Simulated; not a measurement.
# Zr2O8Ge2, a composed functional: a self-consistent calculation at fixed positions

Program: an electronic-structure code (development build), plane waves with its own PAW datasets. The cell matches entry 1542115 of the Crystallography Open Database, at 0.992 times its volume per atom.

## Input

Lengths are in Å, energies in eV and positions fractional. Keys for the starting density, mixing and convergence are left out.

```yaml
crystal:
  lattice:
    - [-2.42644175, 2.42644175, 5.26078103]
    - [2.42644175, -2.42644175, 5.26078103]
    - [2.42644175, 2.42644175, -5.26078103]
  atoms:
    - { symbol: Zr, position: [0.5, 0.5, 0.0] }
    - { symbol: Zr, position: [0.25, 0.75, 0.5] }
    - { symbol: O, position: [0.2548, 0.3486, 0.439] }
    - { symbol: O, position: [0.0986, 0.1596, 0.5938] }
    - { symbol: O, position: [0.9096, 0.8158, 0.561] }
    - { symbol: O, position: [0.5658, 0.5048, 0.4062] }
    - { symbol: O, position: [0.4952, 0.9014, 0.061] }
    - { symbol: O, position: [0.6514, 0.0904, 0.9062] }
    - { symbol: O, position: [0.8404, 0.4342, 0.939] }
    - { symbol: O, position: [0.1842, 0.7452, 0.0938] }
    - { symbol: Ge, position: [0.0, 0.0, 0.0] }
    - { symbol: Ge, position: [0.75, 0.25, 0.5] }
kpoints:
  mp_grid: { grid: [4, 4, 5], shift: [0.5, 0.5, 0.5] }
magnetization:
  spin_polarized: false
scf:
  occupations: { method: fermi_dirac }
  lower_state_search: "off"
hamiltonian:
  pseudopotentials: { kind: paw }
  xc: { exchange: r2scan, correlation: pbe }
basis:
  ecutwfc: 500
```

## Result

- Free energy: -21556.3684 eV per cell, -1796.3640 eV per atom (its zero depends on the PAW datasets)
- Energy extrapolated to zero smearing: -21556.3684 eV per cell
- Valence electrons: 100
- k-points at the start of the run: 40
- Spin: not polarised

Electrons near each atom are the smooth valence density's integral over a sphere (radii in Å: Zr 1.40, O 0.95, Ge 1.40). The spheres may overlap, only waves up to 11 Å⁻¹ are summed, and the values aren't ionic charges.

| Atom | Electrons |
|---|---|
| Zr 1 | 10.13 |
| Zr 2 | 10.13 |
| O 3 | 5.88 |
| O 4 | 5.88 |
| O 5 | 5.88 |
| O 6 | 5.88 |
| O 7 | 5.88 |
| O 8 | 5.88 |
| O 9 | 5.88 |
| O 10 | 5.88 |
| Ge 11 | 14.84 |
| Ge 12 | 14.84 |

Long-wave Fourier components of the smooth valence density, as its integral over the cell times exp(-iG·r), in electrons:

| h k l | d, Å | Re | Im |
|---|---|---|---|
| 1 0 -1 | 4.407 | 3.49 | -3.49 |
| 0 1 0 | 4.407 | 3.49 | -3.49 |
| 0 1 -1 | 4.407 | 3.49 | 3.49 |
| 1 0 0 | 4.407 | 3.49 | 3.49 |
| 0 2 -1 | 2.874 | 28.6 | 0.00 |
| 1 1 -2 | 2.874 | 28.6 | 0.00 |
| 2 0 -1 | 2.874 | 28.6 | 0.00 |
| 1 1 0 | 2.874 | 28.6 | 0.00 |
| 1 2 -2 | 2.843 | 8.82 | -8.82 |
| 2 1 -2 | 2.843 | 8.82 | 8.82 |
| 2 1 -1 | 2.843 | 8.82 | -8.82 |
| 1 2 -1 | 2.843 | 8.82 | 8.82 |
| 2 2 -2 | 2.630 | 11.9 | 0.00 |
| 1 -1 1 | 2.426 | 1.75 | 0.00 |

This state isn't known to be the ground state.
